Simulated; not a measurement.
# Cd2Ga2Se4, r2SCAN: a self-consistent calculation at fixed positions

Program: an electronic-structure code (development build), plane waves with its own PAW datasets. The cell is a known structure type with other elements put in, at an estimated volume. It was generated, and needn't be a real material.

## Input

Lengths are in Å, energies in eV and positions fractional. Keys for the starting density, mixing and convergence are left out.

```yaml
crystal:
  lattice:
    - [0.0, 0.0, 6.237591]
    - [3.913926, -3.913926, 3.118796]
    - [3.913926, 3.913926, -3.118796]
  atoms:
    - { symbol: Cd, position: [0.25, 0.0, 0.0] }
    - { symbol: Cd, position: [0.75, 0.0, 0.0] }
    - { symbol: Ga, position: [0.75, 0.5, 0.5] }
    - { symbol: Ga, position: [0.25, 0.5, 0.5] }
    - { symbol: Se, position: [0.657, 0.5, 0.814] }
    - { symbol: Se, position: [0.157, 0.186, 0.5] }
    - { symbol: Se, position: [0.343, 0.5, 0.186] }
    - { symbol: Se, position: [0.843, 0.814, 0.5] }
kpoints:
  mp_grid: { grid: [4, 3, 3], shift: [0.0, 0.0, 0.0] }
magnetization:
  spin_polarized: false
scf:
  occupations: { method: gaussian, width: 0.0129 }
  lower_state_search: "off"
hamiltonian:
  pseudopotentials: { kind: paw }
  xc: r2scan
basis:
  ecutwfc: 500
```

## Result

- Free energy: -46032.4226 eV per cell, -5754.0528 eV per atom (its zero depends on the PAW datasets)
- Energy extrapolated to zero smearing: -46032.4225 eV per cell
- Valence electrons: 130
- k-points at the start of the run: 14
- Spin: not polarised

Electrons near each atom are the smooth valence density's integral over a sphere (radii in Å: Cd 1.40, Ga 1.40, Se 1.40). The spheres may overlap, only waves up to 11 Å⁻¹ are summed, and the values aren't ionic charges.

| Atom | Electrons |
|---|---|
| Cd 1 | 18.48 |
| Cd 2 | 18.48 |
| Ga 3 | 12.43 |
| Ga 4 | 12.43 |
| Se 5 | 15.14 |
| Se 6 | 15.14 |
| Se 7 | 15.14 |
| Se 8 | 15.14 |

Long-wave Fourier components of the smooth valence density, as its integral over the cell times exp(-iG·r), in electrons:

| h k l | d, Å | Re | Im |
|---|---|---|---|
| 0 0 1 | 5.535 | -4.96 | 0.00 |
| 0 1 0 | 5.535 | -4.96 | 0.00 |
| 0 1 1 | 3.914 | 31.8 | 0.00 |
| 0 1 -1 | 3.914 | 31.8 | 0.00 |
| 2 1 -1 | 3.119 | -0.93 | 0.00 |
| 1 0 -2 | 3.053 | 33.9 | 0.00 |
| 1 1 1 | 3.053 | 33.9 | 0.00 |
| 1 1 -2 | 3.053 | -33.9 | 0.00 |
| 1 2 0 | 3.053 | -33.9 | 0.00 |
| 1 2 -1 | 3.053 | 33.9 | 0.00 |
| 1 -1 -1 | 3.053 | -33.9 | 0.00 |
| 1 0 1 | 3.053 | -33.9 | 0.00 |
| 1 -1 0 | 3.053 | 33.9 | 0.00 |
| 0 0 2 | 2.768 | 48.9 | 0.00 |

This state isn't known to be the ground state.
